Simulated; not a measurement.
# Bi2K2F12, a composed functional: a self-consistent calculation at fixed positions

Program: an electronic-structure code (development build), plane waves with its own PAW datasets. The cell is disordered. It was generated, and needn't be a real material.

## Input

Lengths are in Å, energies in eV and positions fractional. Keys for the starting density, mixing and convergence are left out.

```yaml
crystal:
  lattice:
    - [6.334355, -0.951042, -0.064938]
    - [-0.786564, 8.060323, -1.51599]
    - [1.225054, -0.756312, 5.871206]
  atoms:
    - { symbol: Bi, position: [0.891104, 0.151275, 0.585987] }
    - { symbol: Bi, position: [0.378408, 0.377298, 0.589574] }
    - { symbol: K, position: [0.064828, 0.9688, 0.955559] }
    - { symbol: K, position: [0.453023, 0.852254, 0.288065] }
    - { symbol: F, position: [0.771525, 0.676024, 0.386972] }
    - { symbol: F, position: [0.483314, 0.145019, 0.737488] }
    - { symbol: F, position: [0.372335, 0.47645, 0.038912] }
    - { symbol: F, position: [0.482705, 0.285572, 0.065333] }
    - { symbol: F, position: [0.764062, 0.225202, 0.046706] }
    - { symbol: F, position: [0.175605, 0.619202, 0.889475] }
    - { symbol: F, position: [0.035373, 0.395644, 0.023517] }
    - { symbol: F, position: [0.843996, 0.628838, 0.656921] }
    - { symbol: F, position: [0.489407, 0.8332, 0.766995] }
    - { symbol: F, position: [0.090376, 0.571535, 0.410013] }
    - { symbol: F, position: [0.769527, 0.343492, 0.395964] }
    - { symbol: F, position: [0.181045, 0.34619, 0.241967] }
kpoints:
  mp_grid: { grid: [3, 3, 3], shift: [0.5, 0.0, 0.0] }
magnetization:
  spin_polarized: false
scf:
  occupations: { method: fermi_dirac, width: 0.0151 }
  lower_state_search: "off"
hamiltonian:
  pseudopotentials: { kind: paw }
  xc: { exchange: r2scan, correlation: pbe }
basis:
  ecutwfc: 500
```

## Result

- Free energy: -37595.5963 eV per cell, -2349.7248 eV per atom (its zero depends on the PAW datasets)
- Energy extrapolated to zero smearing: -37595.5868 eV per cell
- Valence electrons: 132
- k-points at the start of the run: 14
- Spin: not polarised

Electrons near each atom are the smooth valence density's integral over a sphere (radii in Å: Bi 1.40, K 1.40, F 0.96). The spheres may overlap, only waves up to 11 Å⁻¹ are summed, and the values aren't ionic charges.

| Atom | Electrons |
|---|---|
| Bi 1 | 12.35 |
| Bi 2 | 12.23 |
| K 3 | 7.78 |
| K 4 | 7.79 |
| F 5 | 6.50 |
| F 6 | 6.64 |
| F 7 | 6.55 |
| F 8 | 6.50 |
| F 9 | 6.53 |
| F 10 | 6.55 |
| F 11 | 6.48 |
| F 12 | 6.46 |
| F 13 | 6.59 |
| F 14 | 6.45 |
| F 15 | 6.59 |
| F 16 | 6.57 |

Long-wave Fourier components of the smooth valence density, as its integral over the cell times exp(-iG·r), in electrons:

| h k l | d, Å | Re | Im |
|---|---|---|---|
| 0 1 0 | 7.671 | -21.0 | -22.2 |
| 1 0 0 | 6.157 | -0.51 | -4.03 |
| 0 0 1 | 5.666 | -3.40 | 4.95 |
| 0 1 -1 | 5.343 | 5.56 | -14.0 |
| 1 -1 0 | 5.302 | -8.04 | 11.6 |
| 1 -1 1 | 4.697 | 0.05 | 4.41 |
| 1 0 1 | 4.506 | -1.74 | -20.5 |
| 1 1 0 | 4.420 | -3.01 | 13.3 |
| 0 1 1 | 4.040 | 0.47 | 6.76 |
| 1 0 -1 | 3.898 | -2.80 | -11.6 |
| 0 2 0 | 3.836 | -11.9 | 5.72 |
| 0 2 -1 | 3.704 | -12.2 | 8.16 |
| 1 -2 1 | 3.642 | 7.85 | -21.2 |
| 1 1 -1 | 3.592 | 17.0 | 2.85 |

This state isn't known to be the ground state.
